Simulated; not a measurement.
# Ge2Al2Sr3, PBE: a self-consistent calculation at fixed positions

Program: an electronic-structure code (development build), plane waves with its own PAW datasets. The cell is a known structure type with other elements put in, at an estimated volume. It was generated, and needn't be a real material.

## Input

Lengths are in Å, energies in eV and positions fractional. Keys for the starting density, mixing and convergence are left out.

```yaml
crystal:
  lattice:
    - [0.0, 0.0, 4.848031]
    - [4.378329, 0.0, 0.0]
    - [2.189164, 9.705378, -2.424015]
  atoms:
    - { symbol: Ge, position: [0.3584, 0.6416, 0.7168] }
    - { symbol: Ge, position: [0.6416, 0.3584, 0.2832] }
    - { symbol: Al, position: [0.4351, 0.0649, 0.8702] }
    - { symbol: Al, position: [0.5649, 0.9351, 0.1298] }
    - { symbol: Sr, position: [0.0, 0.5, 0.0] }
    - { symbol: Sr, position: [0.1832, 0.8168, 0.3664] }
    - { symbol: Sr, position: [0.8168, 0.1832, 0.6336] }
kpoints:
  mp_grid: { grid: [4, 4, 2], shift: [0.5, 0.0, 0.5] }
magnetization:
  spin_polarized: false
scf:
  occupations: { method: fermi_dirac }
  lower_state_search: "off"
hamiltonian:
  pseudopotentials: { kind: paw }
  xc: pbe
basis:
  ecutwfc: 420
```

## Result

- Free energy: -20301.1411 eV per cell, -2900.1630 eV per atom (its zero depends on the PAW datasets)
- Energy extrapolated to zero smearing: -20301.1013 eV per cell
- Valence electrons: 64
- k-points at the start of the run: 16
- Spin: not polarised

Electrons near each atom are the smooth valence density's integral over a sphere (radii in Å: Ge 1.40, Al 1.40, Sr 1.40). The spheres may overlap, only waves up to 11 Å⁻¹ are summed, and the values aren't ionic charges.

| Atom | Electrons |
|---|---|
| Ge 1 | 12.88 |
| Ge 2 | 12.88 |
| Al 3 | 2.06 |
| Al 4 | 2.06 |
| Sr 5 | 8.03 |
| Sr 6 | 8.04 |
| Sr 7 | 8.04 |

Long-wave Fourier components of the smooth valence density, as its integral over the cell times exp(-iG·r), in electrons:

| h k l | d, Å | Re | Im |
|---|---|---|---|
| 0 0 1 | 9.705 | -4.99 | 0.00 |
| 0 0 2 | 4.853 | -16.7 | 0.00 |
| 1 0 0 | 4.704 | -5.32 | 0.00 |
| 1 0 -1 | 4.704 | -5.32 | 0.00 |
| 0 1 0 | 4.271 | -13.1 | 0.00 |
| 0 1 1 | 4.271 | -13.1 | 0.00 |
| 1 0 1 | 3.880 | 13.6 | 0.00 |
| 1 0 -2 | 3.880 | 13.6 | 0.00 |
| 0 1 -1 | 3.626 | 3.68 | 0.00 |
| 0 1 2 | 3.626 | 3.68 | 0.00 |
| 1 1 0 | 3.249 | 24.0 | 0.00 |
| 1 -1 -1 | 3.249 | 24.0 | 0.00 |
| 0 0 3 | 3.235 | 24.3 | 0.00 |
| 1 1 -1 | 3.081 | -16.0 | 0.00 |

This state isn't known to be the ground state.
